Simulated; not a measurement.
# Ni2TbGe2, RPBE: a self-consistent calculation at fixed positions

Program: an electronic-structure code (development build), plane waves with its own PAW datasets. The cell is a known structure type with other elements put in, at an estimated volume. It was generated, and needn't be a real material.

## Input

Lengths are in Å, energies in eV and positions fractional. Keys for the starting density, mixing and convergence are left out.

```yaml
crystal:
  lattice:
    - [0.0, 4.142347, 0.0]
    - [4.142347, 0.0, 0.0]
    - [2.071173, 2.071173, -4.847458]
  atoms:
    - { symbol: Ni, position: [0.75, 0.25, 0.5] }
    - { symbol: Ni, position: [0.25, 0.75, 0.5] }
    - { symbol: Tb, position: [0.0, 0.0, 0.0] }
    - { symbol: Ge, position: [0.369, 0.369, 0.262] }
    - { symbol: Ge, position: [0.631, 0.631, 0.738] }
kpoints:
  mp_grid: { grid: [5, 5, 4], shift: [0.5, 0.5, 0.5] }
magnetization:
  spin_polarized: false
scf:
  occupations: { method: fermi_dirac }
  lower_state_search: "off"
hamiltonian:
  pseudopotentials: { kind: paw }
  xc: rpbe
basis:
  ecutwfc: 420
```

## Result

- Free energy: -30243.8004 eV per cell, -6048.7601 eV per atom (its zero depends on the PAW datasets)
- Energy extrapolated to zero smearing: -30243.3424 eV per cell
- Valence electrons: 83
- k-points at the start of the run: 30
- Spin: not polarised

Electrons near each atom are the smooth valence density's integral over a sphere (radii in Å: Ni 1.38, Tb 1.40, Ge 1.40). The spheres may overlap, only waves up to 11 Å⁻¹ are summed, and the values aren't ionic charges.

| Atom | Electrons |
|---|---|
| Ni 1 | 17.84 |
| Ni 2 | 17.84 |
| Tb 3 | 16.97 |
| Ge 4 | 13.29 |
| Ge 5 | 13.29 |

Long-wave Fourier components of the smooth valence density, as its integral over the cell times exp(-iG·r), in electrons:

| h k l | d, Å | Re | Im |
|---|---|---|---|
| 0 0 1 | 4.848 | -18.6 | 0.00 |
| 0 1 0 | 3.809 | -1.22 | 0.00 |
| 1 0 0 | 3.809 | -1.22 | 0.00 |
| 0 1 1 | 3.809 | -1.22 | 0.00 |
| 1 0 1 | 3.809 | -1.22 | 0.00 |
| 1 -1 0 | 2.929 | 3.51 | 0.00 |
| 1 1 1 | 2.929 | 3.51 | 0.00 |
| 0 1 2 | 2.548 | 23.8 | 0.00 |
| 1 0 2 | 2.548 | 23.8 | 0.00 |
| 0 1 -1 | 2.548 | 23.8 | 0.00 |
| 1 0 -1 | 2.548 | 23.8 | 0.00 |
| 1 1 0 | 2.507 | 33.3 | 0.00 |
| 1 1 2 | 2.507 | 33.3 | 0.00 |
| 1 -1 1 | 2.507 | 33.3 | 0.00 |

This state isn't known to be the ground state.
